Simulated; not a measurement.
# Mn3Co3As3, PBE: a self-consistent calculation at fixed positions

Program: an electronic-structure code (development build), plane waves with its own PAW datasets. The cell is a known structure type with other elements put in, then strained and with its atoms displaced. It was generated, and needn't be a real material.

## Input

Lengths are in Å, energies in eV and positions fractional. Keys for the starting density, mixing and convergence are left out.

```yaml
crystal:
  lattice:
    - [5.891718, -0.06704, 0.016916]
    - [-3.003917, 5.719657, -0.048581]
    - [0.009692, -0.026546, 3.449414]
  atoms:
    - { symbol: Mn, position: [0.608804, 0.003578, 0.53883] }
    - { symbol: Mn, position: [0.415262, 0.41926, 0.498608] }
    - { symbol: Mn, position: [0.017494, 0.582989, 0.473562] }
    - { symbol: Co, position: [0.285461, 0.039566, 0.943965] }
    - { symbol: Co, position: [0.763636, 0.766675, 0.987732] }
    - { symbol: Co, position: [0.025663, 0.28595, 0.995954] }
    - { symbol: As, position: [0.013794, 0.985807, 0.529422] }
    - { symbol: As, position: [0.316979, 0.658897, 0.89947] }
    - { symbol: As, position: [0.676771, 0.336314, 0.046939] }
kpoints:
  mp_grid: { grid: [4, 3, 5], shift: [0.5, 0.5, 0.5] }
magnetization:
  spin_polarized: false
scf:
  occupations: { method: fermi_dirac }
  lower_state_search: "off"
hamiltonian:
  pseudopotentials: { kind: paw }
  xc: pbe
basis:
  ecutwfc: 420
```

## Result

- Free energy: -41641.2779 eV per cell, -4626.8087 eV per atom (its zero depends on the PAW datasets)
- Energy extrapolated to zero smearing: -41640.9808 eV per cell
- Valence electrons: 141
- k-points at the start of the run: 30
- Spin: not polarised

Electrons near each atom are the smooth valence density's integral over a sphere (radii in Å: Mn 1.40, Co 1.39, As 1.40). The spheres may overlap, only waves up to 11 Å⁻¹ are summed, and the values aren't ionic charges.

| Atom | Electrons |
|---|---|
| Mn 1 | 14.59 |
| Mn 2 | 14.65 |
| Mn 3 | 14.90 |
| Co 4 | 17.39 |
| Co 5 | 17.03 |
| Co 6 | 17.13 |
| As 7 | 14.93 |
| As 8 | 14.82 |
| As 9 | 14.67 |

Long-wave Fourier components of the smooth valence density, as its integral over the cell times exp(-iG·r), in electrons:

| h k l | d, Å | Re | Im |
|---|---|---|---|
| 0 1 0 | 5.685 | 2.43 | -2.68 |
| 1 -1 0 | 5.277 | 4.12 | 1.11 |
| 1 0 0 | 5.185 | 6.43 | -3.28 |
| 0 0 1 | 3.449 | 14.7 | 12.2 |
| 1 -2 0 | 3.219 | 11.9 | -12.1 |
| 1 1 0 | 3.156 | -4.07 | 2.29 |
| 0 1 -1 | 2.968 | 5.11 | -13.3 |
| 2 -1 0 | 2.945 | 2.58 | 6.80 |
| 0 1 1 | 2.930 | -7.50 | 3.65 |
| 1 -1 1 | 2.903 | -5.38 | -0.24 |
| 1 0 -1 | 2.874 | -9.33 | 4.41 |
| 1 -1 -1 | 2.872 | 5.01 | -1.67 |
| 1 0 1 | 2.869 | 9.62 | -2.34 |
| 0 2 0 | 2.842 | 9.20 | 2.96 |

This state isn't known to be the ground state.
